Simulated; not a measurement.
# PtK2Cl6, PBE: a self-consistent calculation at fixed positions

Program: an electronic-structure code (development build), plane waves with its own PAW datasets. The cell is a known structure type with other elements put in, at an estimated volume. It was generated, and needn't be a real material.

## Input

Lengths are in Å, energies in eV and positions fractional. Keys for the starting density, mixing and convergence are left out.

```yaml
crystal:
  lattice:
    - [0.0, 5.063828, 5.063828]
    - [5.063828, 0.0, 5.063828]
    - [5.063828, 5.063828, 0.0]
  atoms:
    - { symbol: Pt, position: [0.0, 0.0, 0.0] }
    - { symbol: K, position: [0.25, 0.25, 0.25] }
    - { symbol: K, position: [0.75, 0.75, 0.75] }
    - { symbol: Cl, position: [0.76, 0.24, 0.24] }
    - { symbol: Cl, position: [0.24, 0.76, 0.24] }
    - { symbol: Cl, position: [0.24, 0.76, 0.76] }
    - { symbol: Cl, position: [0.76, 0.24, 0.76] }
    - { symbol: Cl, position: [0.24, 0.24, 0.76] }
    - { symbol: Cl, position: [0.76, 0.76, 0.24] }
kpoints:
  mp_grid: { grid: [3, 3, 3], shift: [0.0, 0.0, 0.0] }
magnetization:
  spin_polarized: false
scf:
  occupations: { method: methfessel_paxton, width: 0.1647 }
  lower_state_search: "off"
hamiltonian:
  pseudopotentials: { kind: paw }
  xc: pbe
basis:
  ecutwfc: 420
```

## Result

- Free energy: -22086.3276 eV per cell, -2454.0364 eV per atom (its zero depends on the PAW datasets)
- Energy extrapolated to zero smearing: -22086.3276 eV per cell
- Valence electrons: 78
- k-points at the start of the run: 4
- Spin: not polarised

Electrons near each atom are the smooth valence density's integral over a sphere (radii in Å: Pt 1.40, K 1.40, Cl 1.28). The spheres may overlap, only waves up to 11 Å⁻¹ are summed, and the values aren't ionic charges.

| Atom | Electrons |
|---|---|
| Pt 1 | 16.82 |
| K 2 | 7.78 |
| K 3 | 7.78 |
| Cl 4 | 6.16 |
| Cl 5 | 6.16 |
| Cl 6 | 6.16 |
| Cl 7 | 6.16 |
| Cl 8 | 6.16 |
| Cl 9 | 6.16 |

Long-wave Fourier components of the smooth valence density, as its integral over the cell times exp(-iG·r), in electrons:

| h k l | d, Å | Re | Im |
|---|---|---|---|
| 0 0 1 | 5.847 | 17.6 | 0.00 |
| 0 1 0 | 5.847 | 17.6 | 0.00 |
| 1 0 0 | 5.847 | 17.6 | 0.00 |
| 1 1 1 | 5.847 | 17.6 | 0.00 |
| 0 1 1 | 5.064 | 11.8 | 0.00 |
| 1 0 1 | 5.064 | 11.8 | 0.00 |
| 1 1 0 | 5.064 | 11.8 | 0.00 |
| 0 1 -1 | 3.581 | 15.2 | 0.00 |
| 1 0 -1 | 3.581 | 15.2 | 0.00 |
| 1 1 2 | 3.581 | 15.2 | 0.00 |
| 1 2 1 | 3.581 | 15.2 | 0.00 |
| 1 -1 0 | 3.581 | 15.2 | 0.00 |
| 2 1 1 | 3.581 | 15.2 | 0.00 |
| 0 1 2 | 3.054 | 10.4 | 0.00 |

This state isn't known to be the ground state.
